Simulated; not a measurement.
# Te4Al2Cd, HSE06: a self-consistent calculation at fixed positions

Program: an electronic-structure code (development build), plane waves with its own PAW datasets. The cell is a crystal's, with a point defect. It was generated, and needn't be a real material.

## Input

Lengths are in Å, energies in eV and positions fractional. Keys for the starting density, mixing and convergence are left out.

```yaml
crystal:
  lattice:
    - [0.072257, 6.04167, -0.033004]
    - [5.994384, 0.072257, 0.146357]
    - [2.884675, 3.090484, -6.404482]
  atoms:
    - { symbol: Te, position: [0.439137, 0.352845, 0.732021] }
    - { symbol: Al, position: [0.605244, 0.154245, 0.245394] }
    - { symbol: Te, position: [0.854528, 0.892838, 0.744683] }
    - { symbol: Te, position: [0.138994, 0.621777, 0.253057] }
    - { symbol: Cd, position: [0.976924, 0.978725, 0.99639] }
    - { symbol: Te, position: [0.713737, 0.231742, 0.518571] }
    - { symbol: Al, position: [0.476511, 0.509271, 0.985223] }
kpoints:
  mp_grid: { grid: [2, 2, 2], shift: [0, 0, 0] }
magnetization:
  spin_polarized: false
scf:
  occupations: { method: fermi_dirac, width: 0.0209 }
hamiltonian:
  pseudopotentials: { kind: paw }
  xc: hse06
basis:
  ecutwfc: 420
```

## Result

The hybrid ran on the mesh above. Its free energy and density were then corrected to a 4×3×3 mesh, by adding the change that a PBE run showed between the two meshes.

- Free energy: -37264.5128 eV per cell, -5323.5018 eV per atom (its zero depends on the PAW datasets)
- Valence electrons: 90
- k-points at the start of the run: 8
- Spin: not polarised

Electrons near each atom are the smooth valence density's integral over a sphere (radii in Å: Te 1.40, Al 1.40, Cd 1.40). The spheres may overlap, only waves up to 11 Å⁻¹ are summed, and the values aren't ionic charges.

| Atom | Electrons |
|---|---|
| Te 1 | 14.72 |
| Al 2 | 1.85 |
| Te 3 | 14.32 |
| Te 4 | 14.21 |
| Cd 5 | 18.83 |
| Te 6 | 14.75 |
| Al 7 | 2.10 |

Long-wave Fourier components of the smooth valence density, as the integral over the cell of the density times exp(-iG·r), in electrons:

| h k l | d, Å | Re | Im |
|---|---|---|---|
| 0 0 1 | 6.455 | 4.14 | 13.8 |
| 0 1 0 | 5.534 | 10.8 | -5.18 |
| 1 0 1 | 5.495 | 3.05 | -21.4 |
| 1 0 0 | 5.447 | 15.5 | 11.5 |
| 0 1 1 | 5.336 | 26.2 | 27.3 |
| 1 1 1 | 4.305 | -5.45 | 2.34 |
| 1 -1 0 | 4.202 | 14.2 | -3.19 |
| 1 1 0 | 3.626 | 29.0 | 41.1 |
| 1 -1 1 | 3.590 | 29.2 | 32.4 |
| 0 1 -1 | 3.576 | 3.61 | 3.31 |
| 1 1 2 | 3.539 | 24.9 | -26.9 |
| 1 0 2 | 3.524 | 10.6 | 18.4 |
| 1 0 -1 | 3.486 | 30.1 | 1.83 |
| 1 -1 -1 | 3.457 | 20.4 | -27.6 |

This state isn't known to be the ground state.
